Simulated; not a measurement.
# Gd3S3I3, r2SCAN: a self-consistent calculation at fixed positions

Program: an electronic-structure code (development build), plane waves with its own PAW datasets. The cell matches entry 1008318 of the Crystallography Open Database, at 1.004 times its volume per atom.

## Input

Lengths are in Å, energies in eV and positions fractional. Keys for the starting density, mixing and convergence are left out.

```yaml
crystal:
  lattice:
    - [10.75070289, 0.0, 0.0]
    - [-5.37535144, 9.31037704, 0.0]
    - [0.0, 0.0, 4.18433337]
  atoms:
    - { symbol: Gd, position: [0.814, 0.179, 0.5] }
    - { symbol: Gd, position: [0.365, 0.186, 0.5] }
    - { symbol: Gd, position: [0.821, 0.635, 0.5] }
    - { symbol: S, position: [0.184, 0.368, 0.5] }
    - { symbol: S, position: [0.184, 0.816, 0.5] }
    - { symbol: S, position: [0.632, 0.816, 0.5] }
    - { symbol: I, position: [0.517, 0.498, 0.0] }
    - { symbol: I, position: [0.981, 0.483, 0.0] }
    - { symbol: I, position: [0.502, 0.019, 0.0] }
kpoints:
  mp_grid: { grid: [2, 2, 4], shift: [0.0, 0.0, 0.0] }
magnetization:
  spin_polarized: false
scf:
  occupations: { method: fermi_dirac, width: 0.0855 }
  lower_state_search: standard
hamiltonian:
  pseudopotentials: { kind: paw }
  xc: r2scan
basis:
  ecutwfc: 500
```

## Result

- Free energy: -53320.8881 eV per cell, -5924.5431 eV per atom (its zero depends on the PAW datasets)
- Energy extrapolated to zero smearing: -53320.6670 eV per cell
- Valence electrons: 123
- k-points at the start of the run: 6
- Spin: not polarised

Electrons near each atom are the smooth valence density's integral over a sphere (radii in Å: Gd 1.40, S 1.32, I 1.40). The spheres may overlap, only waves up to 11 Å⁻¹ are summed, and the values aren't ionic charges.

| Atom | Electrons |
|---|---|
| Gd 1 | 15.63 |
| Gd 2 | 15.63 |
| Gd 3 | 15.63 |
| S 4 | 4.94 |
| S 5 | 4.94 |
| S 6 | 4.94 |
| I 7 | 15.02 |
| I 8 | 15.02 |
| I 9 | 15.02 |

Long-wave Fourier components of the smooth valence density, as its integral over the cell times exp(-iG·r), in electrons:

| h k l | d, Å | Re | Im |
|---|---|---|---|
| 0 1 0 | 9.310 | -12.6 | -15.3 |
| 1 -1 0 | 9.310 | -12.6 | -15.3 |
| 1 0 0 | 9.310 | -12.6 | 15.3 |
| 1 1 0 | 5.375 | -31.2 | -1.40 |
| 1 -2 0 | 5.375 | -31.2 | -1.40 |
| 2 -1 0 | 5.375 | -31.2 | 1.40 |
| 0 2 0 | 4.655 | 13.4 | -23.1 |
| 2 -2 0 | 4.655 | 13.4 | -23.1 |
| 2 0 0 | 4.655 | 13.4 | 23.1 |
| 0 0 1 | 4.184 | -13.3 | 0.00 |
| 0 1 1 | 3.817 | -14.7 | 6.25 |
| 0 1 -1 | 3.817 | -14.7 | 6.25 |
| 1 0 1 | 3.817 | -14.7 | -6.25 |
| 1 0 -1 | 3.817 | -14.7 | -6.25 |

This state isn't known to be the ground state.
